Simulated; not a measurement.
# V2W2O8, a composed functional: a self-consistent calculation at fixed positions

Program: an electronic-structure code (development build), plane waves with its own PAW datasets. The cell is a known structure type with other elements put in, at an estimated volume. It was generated, and needn't be a real material.

## Input

Lengths are in Å, energies in eV and positions fractional. Keys for the starting density, mixing and convergence are left out.

```yaml
crystal:
  lattice:
    - [0.0, 4.87366041, 0.0]
    - [4.87366041, 0.0, 0.0]
    - [2.4368302, 2.4368302, -5.2756264]
  atoms:
    - { symbol: V, position: [0.375, 0.125, 0.75] }
    - { symbol: V, position: [0.625, 0.875, 0.25] }
    - { symbol: W, position: [0.875, 0.625, 0.75] }
    - { symbol: W, position: [0.125, 0.375, 0.25] }
    - { symbol: O, position: [0.9405, 0.2624, 0.9284] }
    - { symbol: O, position: [0.7624, 0.1311, 0.4284] }
    - { symbol: O, position: [0.6311, 0.8092, 0.9284] }
    - { symbol: O, position: [0.3092, 0.4405, 0.4284] }
    - { symbol: O, position: [0.0595, 0.7376, 0.0716] }
    - { symbol: O, position: [0.2376, 0.8689, 0.5716] }
    - { symbol: O, position: [0.3689, 0.1908, 0.0716] }
    - { symbol: O, position: [0.6908, 0.5595, 0.5716] }
kpoints:
  mp_grid: { grid: [4, 4, 4], shift: [0.0, 0.0, 0.5] }
magnetization:
  spin_polarized: false
scf:
  occupations: { method: methfessel_paxton, width: 0.0807 }
  lower_state_search: "off"
hamiltonian:
  pseudopotentials: { kind: paw }
  xc:
    exchange: { pbe: { weight: 1.0, kappa: 1.291, mu: 0.217 } }
    correlation: pbe
basis:
  ecutwfc: 420
```

## Result

- Free energy: -31160.0056 eV per cell, -2596.6671 eV per atom (its zero depends on the PAW datasets)
- Energy extrapolated to zero smearing: -31160.0039 eV per cell
- Valence electrons: 102
- k-points at the start of the run: 12
- Spin: not polarised

Electrons near each atom are the smooth valence density's integral over a sphere (radii in Å: V 1.40, W 1.40, O 0.95). The spheres may overlap, only waves up to 11 Å⁻¹ are summed, and the values aren't ionic charges.

| Atom | Electrons |
|---|---|
| V 1 | 12.14 |
| V 2 | 12.14 |
| W 3 | 14.01 |
| W 4 | 14.01 |
| O 5 | 5.82 |
| O 6 | 5.82 |
| O 7 | 5.82 |
| O 8 | 5.82 |
| O 9 | 5.82 |
| O 10 | 5.82 |
| O 11 | 5.82 |
| O 12 | 5.82 |

Long-wave Fourier components of the smooth valence density, as its integral over the cell times exp(-iG·r), in electrons:

| h k l | d, Å | Re | Im |
|---|---|---|---|
| 0 1 0 | 4.425 | 0.82 | 0.00 |
| 0 1 1 | 4.425 | 0.82 | 0.00 |
| 1 0 0 | 4.425 | -0.82 | 0.00 |
| 1 0 1 | 4.425 | 0.82 | 0.00 |
| 1 1 0 | 2.885 | -28.6 | 0.00 |
| 1 1 2 | 2.885 | 28.6 | 0.00 |
| 1 -1 1 | 2.885 | 28.6 | 0.00 |
| 1 -1 -1 | 2.885 | -28.6 | 0.00 |
| 0 1 2 | 2.852 | 6.40 | 0.00 |
| 0 1 -1 | 2.852 | 6.40 | 0.00 |
| 1 0 2 | 2.852 | -6.40 | 0.00 |
| 1 0 -1 | 2.852 | 6.40 | 0.00 |
| 0 0 2 | 2.638 | -7.39 | 0.00 |
| 0 2 1 | 2.437 | 5.13 | 0.00 |

This state isn't known to be the ground state.
